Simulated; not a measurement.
# Sm2Cs2Cd2Se6, r2SCAN: a self-consistent calculation at fixed positions

Program: an electronic-structure code (development build), plane waves with its own PAW datasets. The cell is strained, with displaced atoms. It was generated, and needn't be a real material.

## Input

Lengths are in Å, energies in eV and positions fractional. Keys for the starting density, mixing and convergence are left out.

```yaml
crystal:
  lattice:
    - [4.344476, 0.032622, -0.005665]
    - [2.112375, -7.975217, -0.00829]
    - [0.014758, -0.007748, -11.241024]
  atoms:
    - { symbol: Sm, position: [0.030499, 0.996343, 0.997746] }
    - { symbol: Sm, position: [0.000474, 0.007056, 0.502977] }
    - { symbol: Cs, position: [0.759472, 0.511082, 0.747177] }
    - { symbol: Cs, position: [0.258134, 0.480613, 0.251212] }
    - { symbol: Cd, position: [0.454215, 0.075209, 0.757715] }
    - { symbol: Cd, position: [0.545758, 0.926281, 0.254395] }
    - { symbol: Se, position: [0.358908, 0.249359, 0.953595] }
    - { symbol: Se, position: [0.628513, 0.763203, 0.450827] }
    - { symbol: Se, position: [0.616513, 0.754018, 0.054161] }
    - { symbol: Se, position: [0.376637, 0.237345, 0.547745] }
    - { symbol: Se, position: [0.058483, 0.894946, 0.745214] }
    - { symbol: Se, position: [0.932891, 0.123407, 0.250452] }
kpoints:
  mp_grid: { grid: [4, 3, 2], shift: [0.5, 0.5, 0.0] }
magnetization:
  spin_polarized: false
scf:
  occupations: { method: fermi_dirac }
  lower_state_search: standard
hamiltonian:
  pseudopotentials: { kind: paw }
  xc: r2scan
basis:
  ecutwfc: 500
```

## Result

- Free energy: -77301.6052 eV per cell, -6441.8004 eV per atom (its zero depends on the PAW datasets)
- Energy extrapolated to zero smearing: -77301.3838 eV per cell
- Valence electrons: 186
- k-points at the start of the run: 12
- Spin: not polarised

Electrons near each atom are the smooth valence density's integral over a sphere (radii in Å: Sm 1.40, Cs 1.40, Cd 1.40, Se 1.40). The spheres may overlap, only waves up to 11 Å⁻¹ are summed, and the values aren't ionic charges.

| Atom | Electrons |
|---|---|
| Sm 1 | 13.58 |
| Sm 2 | 13.59 |
| Cs 3 | 6.69 |
| Cs 4 | 6.69 |
| Cd 5 | 18.83 |
| Cd 6 | 18.81 |
| Se 7 | 15.06 |
| Se 8 | 15.08 |
| Se 9 | 15.06 |
| Se 10 | 15.08 |
| Se 11 | 15.19 |
| Se 12 | 15.12 |

Long-wave Fourier components of the smooth valence density, as its integral over the cell times exp(-iG·r), in electrons:

| h k l | d, Å | Re | Im |
|---|---|---|---|
| 0 0 1 | 11.241 | -0.43 | -0.41 |
| 0 1 0 | 7.991 | 72.6 | -2.18 |
| 0 1 1 | 6.517 | 11.9 | 1.15 |
| 0 1 -1 | 6.509 | -15.4 | -1.44 |
| 0 0 2 | 5.620 | -3.66 | 0.73 |
| 0 1 2 | 4.600 | -12.0 | 1.94 |
| 0 1 -2 | 4.594 | -14.8 | -1.09 |
| 1 0 0 | 4.208 | -20.8 | -2.63 |
| 1 1 0 | 4.176 | -24.7 | -3.92 |
| 0 2 0 | 3.995 | 1.88 | 0.06 |
| 1 0 1 | 3.944 | 20.1 | -1.98 |
| 1 0 -1 | 3.938 | -21.1 | -5.91 |
| 1 1 1 | 3.918 | -14.7 | -1.96 |
| 1 1 -1 | 3.911 | 14.8 | -3.15 |

This state isn't known to be the ground state.
